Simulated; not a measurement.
# Ni2Al4O8, r2SCAN: a self-consistent calculation at fixed positions

Program: an electronic-structure code (development build), plane waves with its own PAW datasets. The cell is a known structure type with other elements put in, then strained and with its atoms displaced. It was generated, and needn't be a real material.

## Input

Lengths are in Å, energies in eV and positions fractional. Keys for the starting density, mixing and convergence are left out.

```yaml
crystal:
  lattice:
    - [0.073061, 4.038644, 4.118894]
    - [4.158876, 0.02765, 4.164305]
    - [4.303331, 4.228511, -0.116806]
  atoms:
    - { symbol: Ni, position: [0.153167, 0.065906, 0.155903] }
    - { symbol: Ni, position: [0.878669, 0.879048, 0.885032] }
    - { symbol: Al, position: [0.486983, 0.552166, 0.462633] }
    - { symbol: Al, position: [0.965763, 0.553702, 0.518274] }
    - { symbol: Al, position: [0.452822, 0.525657, 0.031583] }
    - { symbol: Al, position: [0.46878, 0.026064, 0.488492] }
    - { symbol: O, position: [0.276958, 0.268511, 0.299932] }
    - { symbol: O, position: [0.280849, 0.75358, 0.705297] }
    - { symbol: O, position: [0.237219, 0.239183, 0.731408] }
    - { symbol: O, position: [0.720175, 0.332069, 0.713267] }
    - { symbol: O, position: [0.715763, 0.29014, 0.246954] }
    - { symbol: O, position: [0.790157, 0.709402, 0.711963] }
    - { symbol: O, position: [0.290609, 0.659227, 0.288959] }
    - { symbol: O, position: [0.704161, 0.7509, 0.312562] }
kpoints:
  mp_grid: { grid: [4, 4, 4], shift: [0.0, 0.5, 0.0] }
magnetization:
  spin_polarized: false
scf:
  occupations: { method: fermi_dirac }
  lower_state_search: "off"
hamiltonian:
  pseudopotentials: { kind: paw }
  xc: r2scan
basis:
  ecutwfc: 500
```

## Result

- Free energy: -18406.4351 eV per cell, -1314.7454 eV per atom (its zero depends on the PAW datasets)
- Energy extrapolated to zero smearing: -18406.2252 eV per cell
- Valence electrons: 96
- k-points at the start of the run: 32
- Spin: not polarised

Electrons near each atom are the smooth valence density's integral over a sphere (radii in Å: Ni 1.38, Al 1.40, O 0.95). The spheres may overlap, only waves up to 11 Å⁻¹ are summed, and the values aren't ionic charges.

| Atom | Electrons |
|---|---|
| Ni 1 | 17.35 |
| Ni 2 | 17.35 |
| Al 3 | 4.59 |
| Al 4 | 4.93 |
| Al 5 | 3.34 |
| Al 6 | 4.20 |
| O 7 | 5.94 |
| O 8 | 5.81 |
| O 9 | 5.70 |
| O 10 | 5.71 |
| O 11 | 5.74 |
| O 12 | 5.92 |
| O 13 | 6.09 |
| O 14 | 5.90 |

Long-wave Fourier components of the smooth valence density, as its integral over the cell times exp(-iG·r), in electrons:

| h k l | d, Å | Re | Im |
|---|---|---|---|
| 0 0 1 | 4.990 | 7.96 | -2.87 |
| 1 1 1 | 4.808 | -11.3 | 0.22 |
| 0 1 0 | 4.765 | 14.7 | 5.02 |
| 1 0 0 | 4.694 | 12.4 | -2.64 |
| 1 1 0 | 4.197 | 3.30 | -1.99 |
| 0 1 1 | 4.190 | 4.44 | -1.32 |
| 1 0 1 | 4.113 | -2.84 | 6.51 |
| 1 1 2 | 3.014 | -29.4 | 1.58 |
| 0 1 -1 | 2.996 | 27.4 | 4.05 |
| 1 0 -1 | 2.989 | 28.2 | -2.98 |
| 1 2 1 | 2.943 | -28.5 | -3.54 |
| 2 1 1 | 2.883 | -27.0 | -0.84 |
| 1 -1 0 | 2.862 | 26.9 | -8.91 |
| 0 1 2 | 2.580 | -11.7 | 2.95 |

This state isn't known to be the ground state.
